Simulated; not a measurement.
# PtCoF6, r2SCAN +U: a self-consistent calculation at fixed positions

Program: an electronic-structure code (development build), plane waves with its own PAW datasets. The cell is strained, with displaced atoms. It was generated, and needn't be a real material.

## Input

Lengths are in Å, energies in eV and positions fractional. Keys for the starting density, mixing and convergence are left out.

```yaml
crystal:
  lattice:
    - [4.942105, 0.002555, -0.014414]
    - [-2.46884, 4.211927, -0.001918]
    - [-0.014746, -2.8185, 4.542879]
  atoms:
    - { symbol: Pt, position: [0.005027, 0.012378, 0.001507] }
    - { symbol: Co, position: [0.500315, 0.004525, 0.486344] }
    - { symbol: F, position: [0.256244, 0.902496, 0.777542] }
    - { symbol: F, position: [0.848645, 0.108342, 0.775083] }
    - { symbol: F, position: [0.620897, 0.494887, 0.740765] }
    - { symbol: F, position: [0.781134, 0.143062, 0.248887] }
    - { symbol: F, position: [0.109509, 0.890922, 0.239411] }
    - { symbol: F, position: [0.350901, 0.478222, 0.248109] }
kpoints:
  mp_grid: { grid: [5, 5, 4], shift: [0.0, 0.5, 0.0] }
magnetization:
  spin_polarized: true
scf:
  occupations: { method: fermi_dirac, width: 0.019 }
hamiltonian:
  pseudopotentials: { kind: paw }
  xc: r2scan
  hubbard:
    projectors: all-electron-ortho-atomic
    sites: [{ species: Co, l: d, u: 6.95, j: 0.72 }]
basis:
  ecutwfc: 500
```

## Result

- Free energy: -22521.7902 eV per cell, -2815.2238 eV per atom (its zero depends on the PAW datasets)
- Energy extrapolated to zero smearing: -22521.7902 eV per cell
- Valence electrons: 77
- k-points at the start of the run: 51
- Spin: collinear
- Total spin moment of the cell: about 3.0 μB

Electrons near each atom are the smooth valence density's integral over a sphere (radii in Å: Pt 1.40, Co 1.39, F 0.96). The spheres may overlap, only waves up to 11 Å⁻¹ are summed, and the values aren't ionic charges. The spin moments are the program's own, from other spheres that don't overlap.

| Atom | Electrons | Spin moment, μB |
|---|---|---|
| Pt 1 | 18.89 | 0.02 |
| Co 2 | 16.71 | 2.59 |
| F 3 | 6.85 | 0.01 |
| F 4 | 6.92 | 0.01 |
| F 5 | 6.81 | 0.02 |
| F 6 | 6.86 | 0.02 |
| F 7 | 6.89 | 0.02 |
| F 8 | 6.90 | 0.01 |

Eigenvalues of the Hubbard occupation matrices (spin up; spin down):

- Co 2 3d: 0.99 0.99 1.00 1.00 1.00; 0.03 0.06 0.07 1.00 1.00

Long-wave Fourier components of the smooth valence density, as the integral over the cell of the density times exp(-iG·r), in electrons:

| h k l | d, Å | Re | Im |
|---|---|---|---|
| 0 0 1 | 4.537 | 1.75 | -1.47 |
| 1 -1 0 | 4.070 | 0.88 | 0.14 |
| 1 0 0 | 4.061 | 0.33 | -0.09 |
| 0 1 -1 | 4.030 | 2.66 | -0.10 |
| 1 0 -1 | 3.626 | 32.2 | 1.15 |
| 1 -1 1 | 3.607 | 30.5 | 0.80 |
| 0 1 0 | 3.575 | 31.2 | -3.53 |
| 1 -1 -1 | 2.663 | 15.2 | 0.89 |
| 0 1 -2 | 2.653 | 15.8 | -3.74 |
| 1 0 1 | 2.651 | 17.0 | -2.91 |
| 2 -1 0 | 2.471 | 6.21 | -0.49 |
| 1 1 -1 | 2.443 | 8.58 | -1.76 |
| 1 -2 1 | 2.441 | 5.22 | 2.18 |
| 1 0 -2 | 2.302 | -3.69 | 0.73 |

This state isn't known to be the ground state.
